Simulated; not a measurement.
# Pr2B6Re2, r2SCAN: a self-consistent calculation at fixed positions

Program: an electronic-structure code (development build), plane waves with its own PAW datasets. The cell is a known structure type with other elements put in, at an estimated volume. It was generated, and needn't be a real material.

## Input

Lengths are in Å, energies in eV and positions fractional. Keys for the starting density, mixing and convergence are left out.

```yaml
crystal:
  lattice:
    - [5.274266, 0.0, 0.0]
    - [-2.637133, 4.567652, 0.0]
    - [0.0, 0.0, 5.286718]
  atoms:
    - { symbol: Pr, position: [0.3333, 0.6667, 0.25] }
    - { symbol: Pr, position: [0.6666, 0.3333, 0.75] }
    - { symbol: B, position: [0.774, 0.548, 0.25] }
    - { symbol: B, position: [0.226, 0.774, 0.75] }
    - { symbol: B, position: [0.452, 0.226, 0.25] }
    - { symbol: B, position: [0.226, 0.452, 0.75] }
    - { symbol: B, position: [0.774, 0.226, 0.25] }
    - { symbol: B, position: [0.548, 0.774, 0.75] }
    - { symbol: Re, position: [0.0, 0.0, 0.0] }
    - { symbol: Re, position: [0.0, 0.0, 0.5] }
kpoints:
  mp_grid: { grid: [4, 4, 4], shift: [0.0, 0.0, 0.0] }
magnetization:
  spin_polarized: false
scf:
  occupations: { method: fermi_dirac, width: 0.1254 }
  lower_state_search: standard
hamiltonian:
  pseudopotentials: { kind: paw }
  xc: r2scan
basis:
  ecutwfc: 500
```

## Result

- Free energy: -36600.7934 eV per cell, -3660.0793 eV per atom (its zero depends on the PAW datasets)
- Energy extrapolated to zero smearing: -36600.5136 eV per cell
- Valence electrons: 74
- k-points at the start of the run: 21
- Spin: not polarised

Electrons near each atom are the smooth valence density's integral over a sphere (radii in Å: Pr 1.40, B 1.15, Re 1.40). The spheres may overlap, only waves up to 11 Å⁻¹ are summed, and the values aren't ionic charges.

| Atom | Electrons |
|---|---|
| Pr 1 | 10.51 |
| Pr 2 | 10.51 |
| B 3 | 3.14 |
| B 4 | 3.14 |
| B 5 | 3.14 |
| B 6 | 3.14 |
| B 7 | 3.14 |
| B 8 | 3.14 |
| Re 9 | 13.64 |
| Re 10 | 13.64 |

Long-wave Fourier components of the smooth valence density, as its integral over the cell times exp(-iG·r), in electrons:

| h k l | d, Å | Re | Im |
|---|---|---|---|
| 0 1 0 | 4.568 | 11.2 | 0.00 |
| 1 0 0 | 4.568 | 11.2 | 0.00 |
| 1 -1 0 | 4.568 | 11.2 | 0.00 |
| 0 1 1 | 3.456 | 5.86 | 0.00 |
| 0 1 -1 | 3.456 | -5.86 | 0.00 |
| 1 0 1 | 3.456 | -5.86 | 0.00 |
| 1 0 -1 | 3.456 | 5.86 | 0.00 |
| 1 -1 1 | 3.456 | 5.86 | 0.00 |
| 1 -1 -1 | 3.456 | -5.86 | 0.00 |
| 0 0 2 | 2.643 | -1.66 | 0.00 |
| 1 1 0 | 2.637 | 23.1 | 0.00 |
| 1 -2 0 | 2.637 | 23.1 | 0.00 |
| 2 -1 0 | 2.637 | 23.1 | 0.01 |
| 0 1 2 | 2.288 | 15.8 | 0.00 |

This state isn't known to be the ground state.
